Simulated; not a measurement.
# CaMgAs2F6, a composed functional: a self-consistent calculation at fixed positions

Program: an electronic-structure code (development build), plane waves with its own PAW datasets. The cell is a known structure type with other elements put in, at an estimated volume. It was generated, and needn't be a real material.

## Input

Lengths are in Å, energies in eV and positions fractional. Keys for the starting density, mixing and convergence are left out.

```yaml
crystal:
  lattice:
    - [2.754103, 4.770244, 0.0]
    - [-2.754103, 4.770244, 0.0]
    - [0.0, -3.180159, 6.149961]
  atoms:
    - { symbol: Ca, position: [0.0, 0.0, 0.0] }
    - { symbol: Mg, position: [0.5, 0.5, 0.5] }
    - { symbol: As, position: [0.24305, 0.24305, 0.72915] }
    - { symbol: As, position: [0.75695, 0.75695, 0.27085] }
    - { symbol: F, position: [0.48986, 0.96166, 0.73248] }
    - { symbol: F, position: [0.28096, 0.48986, 0.73248] }
    - { symbol: F, position: [0.96166, 0.28096, 0.73248] }
    - { symbol: F, position: [0.51014, 0.03834, 0.26752] }
    - { symbol: F, position: [0.71904, 0.51014, 0.26752] }
    - { symbol: F, position: [0.03834, 0.71904, 0.26752] }
kpoints:
  mp_grid: { grid: [4, 4, 3], shift: [0.5, 0.5, 0.5] }
magnetization:
  spin_polarized: false
scf:
  occupations: { method: gaussian, width: 0.0959 }
  lower_state_search: "off"
hamiltonian:
  pseudopotentials: { kind: paw }
  xc: { exchange: { slater: 0.83, pbe: 0.17 }, correlation: pbesol }
basis:
  ecutwfc: 420
```

## Result

- Free energy: -17908.0934 eV per cell, -1790.8093 eV per atom (its zero depends on the PAW datasets)
- Energy extrapolated to zero smearing: -17908.0801 eV per cell
- Valence electrons: 92
- k-points at the start of the run: 24
- Spin: not polarised

Electrons near each atom are the smooth valence density's integral over a sphere (radii in Å: Ca 1.40, Mg 1.40, As 1.40, F 0.96). The spheres may overlap, only waves up to 11 Å⁻¹ are summed, and the values aren't ionic charges.

| Atom | Electrons |
|---|---|
| Ca 1 | 8.32 |
| Mg 2 | 8.72 |
| As 3 | 20.25 |
| As 4 | 20.25 |
| F 5 | 7.09 |
| F 6 | 7.09 |
| F 7 | 7.09 |
| F 8 | 7.09 |
| F 9 | 7.09 |
| F 10 | 7.09 |

Long-wave Fourier components of the smooth valence density, as its integral over the cell times exp(-iG·r), in electrons:

| h k l | d, Å | Re | Im |
|---|---|---|---|
| 0 0 1 | 6.150 | -8.36 | 0.00 |
| 0 1 0 | 4.618 | -2.57 | 0.00 |
| 1 0 0 | 4.618 | -2.57 | 0.00 |
| 1 1 -1 | 4.618 | -2.57 | 0.00 |
| 0 1 -1 | 4.237 | -18.3 | 0.00 |
| 1 0 -1 | 4.237 | -18.3 | 0.00 |
| 1 1 0 | 4.237 | -18.3 | 0.00 |
| 0 1 1 | 3.316 | 42.9 | 0.00 |
| 1 0 1 | 3.316 | 42.9 | 0.00 |
| 1 1 -2 | 3.316 | 42.9 | 0.00 |
| 0 0 2 | 3.075 | -37.6 | 0.00 |
| 0 1 -2 | 2.919 | 6.79 | 0.00 |
| 1 0 -2 | 2.919 | 6.79 | 0.00 |
| 1 1 1 | 2.919 | 6.78 | 0.00 |

This state isn't known to be the ground state.
